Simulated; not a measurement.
# SmIn3, r2SCAN: a self-consistent calculation at fixed positions

Program: an electronic-structure code (development build), plane waves with its own PAW datasets. The cell is strained, with displaced atoms. It was generated, and needn't be a real material.

## Input

Lengths are in Å, energies in eV and positions fractional. Keys for the starting density, mixing and convergence are left out.

```yaml
crystal:
  lattice:
    - [4.512269, 0.019725, 0.118175]
    - [0.019725, 4.44922, 6.5e-05]
    - [0.118175, 6.5e-05, 4.58661]
  atoms:
    - { symbol: Sm, position: [0.993933, 0.057919, 0.027177] }
    - { symbol: In, position: [0.023688, 0.495049, 0.485284] }
    - { symbol: In, position: [0.490922, 0.970352, 0.504641] }
    - { symbol: In, position: [0.502768, 0.482151, 0.027227] }
kpoints:
  mp_grid: { grid: [4, 4, 4], shift: [0.5, 0.5, 0.0] }
magnetization:
  spin_polarized: false
scf:
  occupations: { method: fermi_dirac }
  lower_state_search: standard
hamiltonian:
  pseudopotentials: { kind: paw }
  xc: r2scan
basis:
  ecutwfc: 500
```

## Result

- Free energy: -25090.0508 eV per cell, -6272.5127 eV per atom (its zero depends on the PAW datasets)
- Energy extrapolated to zero smearing: -25089.9812 eV per cell
- Valence electrons: 55
- k-points at the start of the run: 32
- Spin: not polarised

Electrons near each atom are the smooth valence density's integral over a sphere (radii in Å: Sm 1.40, In 1.40). The spheres may overlap, only waves up to 11 Å⁻¹ are summed, and the values aren't ionic charges.

| Atom | Electrons |
|---|---|
| Sm 1 | 13.88 |
| In 2 | 11.60 |
| In 3 | 11.55 |
| In 4 | 11.60 |

Long-wave Fourier components of the smooth valence density, as its integral over the cell times exp(-iG·r), in electrons:

| h k l | d, Å | Re | Im |
|---|---|---|---|
| 0 0 1 | 4.582 | 1.63 | -4.37 |
| 1 0 0 | 4.508 | 1.75 | -1.41 |
| 0 1 0 | 4.449 | 0.94 | -3.80 |
| 1 0 1 | 3.300 | 1.30 | 0.95 |
| 0 1 -1 | 3.192 | 1.47 | -6.20 |
| 0 1 1 | 3.191 | -0.12 | -4.49 |
| 1 1 0 | 3.180 | 0.88 | -3.16 |
| 1 -1 0 | 3.153 | 0.49 | 4.96 |
| 1 0 -1 | 3.133 | 1.18 | 3.24 |
| 1 1 1 | 2.659 | 26.6 | -2.84 |
| 1 -1 1 | 2.643 | 27.0 | -1.92 |
| 1 1 -1 | 2.569 | 26.0 | 0.98 |
| 1 -1 -1 | 2.554 | 25.1 | 1.77 |
| 0 0 2 | 2.291 | 22.5 | -3.31 |

This state isn't known to be the ground state.
